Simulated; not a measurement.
# AlFe, PBEsol: a self-consistent calculation at fixed positions

Program: an electronic-structure code (development build), plane waves with its own PAW datasets. The cell is a known structure type with other elements put in, at an estimated volume. It was generated, and needn't be a real material.

## Input

Lengths are in Å, energies in eV and positions fractional. Keys for the starting density, mixing and convergence are left out.

```yaml
crystal:
  lattice:
    - [2.933822, 0.0, 0.0]
    - [0.0, 2.933822, 0.0]
    - [0.0, 0.0, 2.933822]
  atoms:
    - { symbol: Al, position: [0.0, 0.0, 0.0] }
    - { symbol: Fe, position: [0.5, 0.5, 0.5] }
kpoints:
  mp_grid: { grid: [6, 6, 6], shift: [0.0, 0.0, 0.0] }
magnetization:
  spin_polarized: false
scf:
  occupations: { method: fermi_dirac }
  lower_state_search: "off"
hamiltonian:
  pseudopotentials: { kind: paw }
  xc: pbesol
basis:
  ecutwfc: 420
```

## Result

- Free energy: -4973.9977 eV per cell, -2486.9988 eV per atom (its zero depends on the PAW datasets)
- Energy extrapolated to zero smearing: -4973.9481 eV per cell
- Valence electrons: 19
- k-points at the start of the run: 20
- Spin: not polarised

Electrons near each atom are the smooth valence density's integral over a sphere (radii in Å: Al 1.40, Fe 1.40). The spheres may overlap, only waves up to 11 Å⁻¹ are summed, and the values aren't ionic charges.

| Atom | Electrons |
|---|---|
| Al 1 | 2.56 |
| Fe 2 | 15.94 |

Long-wave Fourier components of the smooth valence density, as its integral over the cell times exp(-iG·r), in electrons:

| h k l | d, Å | Re | Im |
|---|---|---|---|
| 0 0 1 | 2.934 | -10.9 | 0.00 |
| 0 1 0 | 2.934 | -10.9 | 0.00 |
| 1 0 0 | 2.934 | -10.9 | 0.00 |
| 0 1 1 | 2.075 | 8.54 | 0.00 |
| 0 1 -1 | 2.075 | 8.54 | 0.00 |
| 1 0 1 | 2.075 | 8.54 | 0.00 |
| 1 0 -1 | 2.075 | 8.54 | 0.00 |
| 1 1 0 | 2.075 | 8.54 | 0.00 |
| 1 -1 0 | 2.075 | 8.54 | 0.00 |
| 1 1 1 | 1.694 | -7.14 | 0.00 |
| 1 1 -1 | 1.694 | -7.14 | 0.00 |
| 1 -1 1 | 1.694 | -7.14 | 0.00 |
| 1 -1 -1 | 1.694 | -7.14 | 0.00 |
| 0 0 2 | 1.467 | 5.61 | 0.00 |

This state isn't known to be the ground state.
